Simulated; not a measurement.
# CdCrF6, r2SCAN: a self-consistent calculation at fixed positions

Program: an electronic-structure code (development build), plane waves with its own PAW datasets. The cell is strained, with displaced atoms. It was generated, and needn't be a real material.

## Input

Lengths are in Å, energies in eV and positions fractional. Keys for the starting density, mixing and convergence are left out.

```yaml
crystal:
  lattice:
    - [2.511661, 4.343343, 0.003011]
    - [-2.506278, 4.340236, -0.001111]
    - [0.001969, -2.893525, 4.564678]
  atoms:
    - { symbol: Cd, position: [0.447262, 0.538466, 0.492266] }
    - { symbol: Cr, position: [0.01515, 0.010819, 0.009311] }
    - { symbol: F, position: [0.220136, 0.643256, 0.809054] }
    - { symbol: F, position: [0.940649, 0.188098, 0.754031] }
    - { symbol: F, position: [0.607592, 0.940112, 0.777523] }
    - { symbol: F, position: [0.803739, 0.351459, 0.206925] }
    - { symbol: F, position: [0.064033, 0.775934, 0.244025] }
    - { symbol: F, position: [0.422766, 0.053431, 0.224376] }
kpoints:
  mp_grid: { grid: [4, 4, 4], shift: [0.0, 0.0, 0.5] }
magnetization:
  spin_polarized: true
scf:
  occupations: { method: fermi_dirac }
hamiltonian:
  pseudopotentials: { kind: paw }
  xc: r2scan
basis:
  ecutwfc: 500
```

## Result

- Free energy: -16512.1399 eV per cell, -2064.0175 eV per atom (its zero depends on the PAW datasets)
- Energy extrapolated to zero smearing: -16512.1334 eV per cell
- Valence electrons: 76
- k-points at the start of the run: 32
- Spin: collinear
- Total spin moment of the cell: about 2.0 μB

Electrons near each atom are the smooth valence density's integral over a sphere (radii in Å: Cd 1.40, Cr 1.40, F 0.96). The spheres may overlap, only waves up to 11 Å⁻¹ are summed, and the values aren't ionic charges. The spin moments are the program's own, from other spheres that don't overlap.

| Atom | Electrons | Spin moment, μB |
|---|---|---|
| Cd 1 | 18.77 | 0.00 |
| Cr 2 | 15.71 | 1.48 |
| F 3 | 6.81 | 0.01 |
| F 4 | 6.74 | 0.00 |
| F 5 | 6.74 | 0.02 |
| F 6 | 6.81 | 0.01 |
| F 7 | 6.79 | 0.00 |
| F 8 | 6.74 | 0.03 |

Long-wave Fourier components of the smooth valence density, as its integral over the cell times exp(-iG·r), in electrons:

| h k l | d, Å | Re | Im |
|---|---|---|---|
| 0 0 1 | 4.565 | 1.31 | -1.63 |
| 1 0 0 | 4.145 | 0.02 | -5.58 |
| 1 1 -1 | 4.138 | -2.22 | -2.77 |
| 0 1 0 | 4.138 | 2.93 | 3.58 |
| 0 1 -1 | 3.669 | 25.8 | -5.01 |
| 1 1 0 | 3.668 | 27.7 | 0.93 |
| 1 0 -1 | 3.667 | 24.2 | 3.54 |
| 1 0 1 | 2.692 | 19.5 | 2.77 |
| 1 1 -2 | 2.688 | 24.2 | -1.78 |
| 0 1 1 | 2.687 | 18.9 | -1.99 |
| 1 -1 0 | 2.509 | 2.12 | 7.83 |
| 2 1 -1 | 2.509 | 7.85 | 3.38 |
| 1 2 -1 | 2.506 | 5.65 | -5.30 |
| 0 1 -2 | 2.318 | -4.19 | 4.50 |

This state isn't known to be the ground state.
